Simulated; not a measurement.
# SeCs2Br6, RPBE: a self-consistent calculation at fixed positions

Program: an electronic-structure code (development build), plane waves with its own PAW datasets. The cell is a known structure type with other elements put in, at an estimated volume. It was generated, and needn't be a real material.

## Input

Lengths are in Å, energies in eV and positions fractional. Keys for the starting density, mixing and convergence are left out.

```yaml
crystal:
  lattice:
    - [0.0, 5.37707, 5.37707]
    - [5.37707, 0.0, 5.37707]
    - [5.37707, 5.37707, 0.0]
  atoms:
    - { symbol: Se, position: [0.0, 0.0, 0.0] }
    - { symbol: Cs, position: [0.25, 0.25, 0.25] }
    - { symbol: Cs, position: [0.75, 0.75, 0.75] }
    - { symbol: Br, position: [0.765, 0.235, 0.235] }
    - { symbol: Br, position: [0.235, 0.765, 0.235] }
    - { symbol: Br, position: [0.235, 0.765, 0.765] }
    - { symbol: Br, position: [0.765, 0.235, 0.765] }
    - { symbol: Br, position: [0.235, 0.235, 0.765] }
    - { symbol: Br, position: [0.765, 0.765, 0.235] }
kpoints:
  mp_grid: { grid: [3, 3, 3], shift: [0.0, 0.0, 0.0] }
magnetization:
  spin_polarized: false
scf:
  occupations: { method: cold, width: 0.0472 }
  lower_state_search: "off"
hamiltonian:
  pseudopotentials: { kind: paw }
  xc: rpbe
basis:
  ecutwfc: 420
```

## Result

- Free energy: -33580.8544 eV per cell, -3731.2060 eV per atom (its zero depends on the PAW datasets)
- Energy extrapolated to zero smearing: -33580.8544 eV per cell
- Valence electrons: 76
- k-points at the start of the run: 4
- Spin: not polarised

Electrons near each atom are the smooth valence density's integral over a sphere (radii in Å: Se 1.40, Cs 1.40, Br 1.40). The spheres may overlap, only waves up to 11 Å⁻¹ are summed, and the values aren't ionic charges.

| Atom | Electrons |
|---|---|
| Se 1 | 14.85 |
| Cs 2 | 6.71 |
| Cs 3 | 6.71 |
| Br 4 | 6.09 |
| Br 5 | 6.09 |
| Br 6 | 6.09 |
| Br 7 | 6.09 |
| Br 8 | 6.09 |
| Br 9 | 6.09 |

Long-wave Fourier components of the smooth valence density, as its integral over the cell times exp(-iG·r), in electrons:

| h k l | d, Å | Re | Im |
|---|---|---|---|
| 0 0 1 | 6.209 | 17.4 | 0.00 |
| 0 1 0 | 6.209 | 17.4 | 0.00 |
| 1 0 0 | 6.209 | 17.4 | 0.00 |
| 1 1 1 | 6.209 | 17.4 | 0.00 |
| 0 1 1 | 5.377 | 12.3 | 0.00 |
| 1 0 1 | 5.377 | 12.3 | 0.00 |
| 1 1 0 | 5.377 | 12.3 | 0.00 |
| 0 1 -1 | 3.802 | 12.9 | 0.00 |
| 1 0 -1 | 3.802 | 12.9 | 0.00 |
| 1 1 2 | 3.802 | 12.9 | 0.00 |
| 1 2 1 | 3.802 | 12.9 | 0.00 |
| 1 -1 0 | 3.802 | 12.9 | 0.00 |
| 2 1 1 | 3.802 | 12.9 | 0.00 |
| 0 1 2 | 3.243 | 10.5 | 0.00 |

This state isn't known to be the ground state.
